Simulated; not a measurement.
# Cu5Au8Pt, PBE: a self-consistent calculation at fixed positions

Program: an electronic-structure code (development build), plane waves with its own PAW datasets. The cell is a crystal's, with a point defect. It was generated, and needn't be a real material.

## Input

Lengths are in Å, energies in eV and positions fractional. Keys for the starting density, mixing and convergence are left out.

```yaml
crystal:
  lattice:
    - [-1.720173, 6.343221, 6.600065]
    - [3.390754, 0.020666, -0.032935]
    - [1.798692, 6.349695, -6.586203]
  atoms:
    - { symbol: Cu, position: [0.686349, 0.698675, 0.335812] }
    - { symbol: Cu, position: [0.317744, 0.310844, 0.677632] }
    - { symbol: Au, position: [0.794807, 0.289351, 0.193109] }
    - { symbol: Au, position: [0.203489, 0.661124, 0.807866] }
    - { symbol: Au, position: [0.107544, 0.005672, 0.119107] }
    - { symbol: Au, position: [0.888578, 0.025285, 0.88847] }
    - { symbol: Au, position: [0.387828, 0.137718, 0.090553] }
    - { symbol: Au, position: [0.915735, 0.163822, 0.618346] }
    - { symbol: Au, position: [0.623426, 0.843379, 0.913834] }
    - { symbol: Au, position: [0.096221, 0.828406, 0.389901] }
    - { symbol: Cu, position: [0.438694, 0.586334, 0.264681] }
    - { symbol: Cu, position: [0.747962, 0.587965, 0.573231] }
    - { symbol: Cu, position: [0.580821, 0.407092, 0.746991] }
    - { symbol: Pt, position: [0.265118, 0.379931, 0.431627] }
kpoints:
  mp_grid: { grid: [2, 6, 2], shift: [0.5, 0.0, 0.5] }
magnetization:
  spin_polarized: false
scf:
  occupations: { method: fermi_dirac }
  lower_state_search: "off"
hamiltonian:
  pseudopotentials: { kind: paw }
  xc: pbe
basis:
  ecutwfc: 420
```

## Result

- Free energy: -150830.8042 eV per cell, -10773.6289 eV per atom (its zero depends on the PAW datasets)
- Energy extrapolated to zero smearing: -150830.7127 eV per cell
- Valence electrons: 265
- k-points at the start of the run: 12
- Spin: not polarised

Electrons near each atom are the smooth valence density's integral over a sphere (radii in Å: Cu 1.40, Au 1.40, Pt 1.40). The spheres may overlap, only waves up to 11 Å⁻¹ are summed, and the values aren't ionic charges.

| Atom | Electrons |
|---|---|
| Cu 1 | 18.72 |
| Cu 2 | 18.88 |
| Au 3 | 17.75 |
| Au 4 | 17.73 |
| Au 5 | 17.81 |
| Au 6 | 17.85 |
| Au 7 | 17.85 |
| Au 8 | 17.95 |
| Au 9 | 17.98 |
| Au 10 | 18.23 |
| Cu 11 | 18.93 |
| Cu 12 | 18.88 |
| Cu 13 | 18.78 |
| Pt 14 | 17.40 |

Long-wave Fourier components of the smooth valence density, as its integral over the cell times exp(-iG·r), in electrons:

| h k l | d, Å | Re | Im |
|---|---|---|---|
| 1 0 0 | 9.143 | -8.02 | 3.88 |
| 0 0 1 | 9.122 | -8.41 | 1.51 |
| 1 0 -1 | 6.576 | -0.55 | -1.75 |
| 1 0 1 | 6.346 | -18.5 | 2.19 |
| 2 0 0 | 4.572 | -36.8 | -0.94 |
| 0 0 2 | 4.561 | -33.5 | 0.82 |
| 2 0 -1 | 4.147 | 25.5 | 3.62 |
| 1 0 -2 | 4.141 | 27.9 | 5.24 |
| 2 0 1 | 4.030 | 23.8 | -5.57 |
| 1 0 2 | 4.025 | 23.0 | -1.59 |
| 1 -1 -1 | 3.298 | -14.8 | 7.08 |
| 2 0 -2 | 3.288 | -48.8 | 1.64 |
| 0 1 1 | 3.285 | 61.7 | -10.5 |
| 0 1 0 | 3.267 | -14.5 | -3.07 |

This state isn't known to be the ground state.
